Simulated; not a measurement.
# F6KYCs2, PBE: a self-consistent calculation at fixed positions

Program: an electronic-structure code (development build), plane waves with its own PAW datasets. The cell is strained, with displaced atoms. It was generated, and needn't be a real material.

## Input

Lengths are in Å, energies in eV and positions fractional. Keys for the starting density, mixing and convergence are left out.

```yaml
crystal:
  lattice:
    - [0.202429, 4.606985, 4.827782]
    - [4.650351, 0.221373, 4.808838]
    - [4.801925, 4.739615, 0.069799]
  atoms:
    - { symbol: F, position: [0.77649, 0.213473, 0.228006] }
    - { symbol: F, position: [0.232778, 0.775255, 0.234305] }
    - { symbol: F, position: [0.223395, 0.786198, 0.769885] }
    - { symbol: F, position: [0.771394, 0.228481, 0.774418] }
    - { symbol: F, position: [0.212096, 0.235754, 0.771808] }
    - { symbol: F, position: [0.772288, 0.773835, 0.221722] }
    - { symbol: K, position: [0.49846, 0.500407, 0.509817] }
    - { symbol: "Y", position: [0.003319, 0.996256, 0.010724] }
    - { symbol: Cs, position: [0.239288, 0.260762, 0.253982] }
    - { symbol: Cs, position: [0.754744, 0.741074, 0.751631] }
kpoints:
  mp_grid: { grid: [4, 4, 4], shift: [0.0, 0.5, 0.5] }
magnetization:
  spin_polarized: false
scf:
  occupations: { method: cold, width: 0.0223 }
  lower_state_search: "off"
hamiltonian:
  pseudopotentials: { kind: paw }
  xc: pbe
total_charge: -1
basis:
  ecutwfc: 420
```

## Result

- Free energy: -21584.4759 eV per cell, -2158.4476 eV per atom (its zero depends on the PAW datasets)
- Energy extrapolated to zero smearing: -21584.4759 eV per cell
- Valence electrons: 81
- k-points at the start of the run: 32
- Spin: not polarised

Electrons near each atom are the smooth valence density's integral over a sphere (radii in Å: F 0.96, K 1.40, Y 1.40, Cs 1.40). The spheres may overlap, only waves up to 11 Å⁻¹ are summed, and the values aren't ionic charges.

| Atom | Electrons |
|---|---|
| F 1 | 6.76 |
| F 2 | 6.75 |
| F 3 | 6.74 |
| F 4 | 6.73 |
| F 5 | 6.73 |
| F 6 | 6.72 |
| K 7 | 7.94 |
| Y 8 | 9.45 |
| Cs 9 | 6.73 |
| Cs 10 | 6.73 |

Long-wave Fourier components of the smooth valence density, as its integral over the cell times exp(-iG·r), in electrons:

| h k l | d, Å | Re | Im |
|---|---|---|---|
| 1 1 1 | 5.567 | 7.20 | -0.08 |
| 0 0 1 | 5.460 | 6.43 | -0.08 |
| 1 0 0 | 5.244 | 7.82 | -0.12 |
| 0 1 0 | 5.215 | 6.72 | 0.15 |
| 1 1 0 | 4.783 | 17.0 | -0.61 |
| 0 1 1 | 4.614 | 17.1 | -1.23 |
| 1 0 1 | 4.552 | 16.6 | 0.47 |
| 1 1 2 | 3.373 | 8.01 | -0.14 |
| 1 2 1 | 3.337 | 8.37 | -1.58 |
| 2 1 1 | 3.328 | 7.94 | -0.78 |
| 1 0 -1 | 3.305 | 8.01 | 0.84 |
| 0 1 -1 | 3.267 | 7.43 | 1.25 |
| 1 -1 0 | 3.123 | 7.11 | 0.90 |
| 2 2 1 | 2.906 | -1.26 | -0.39 |

This state isn't known to be the ground state.
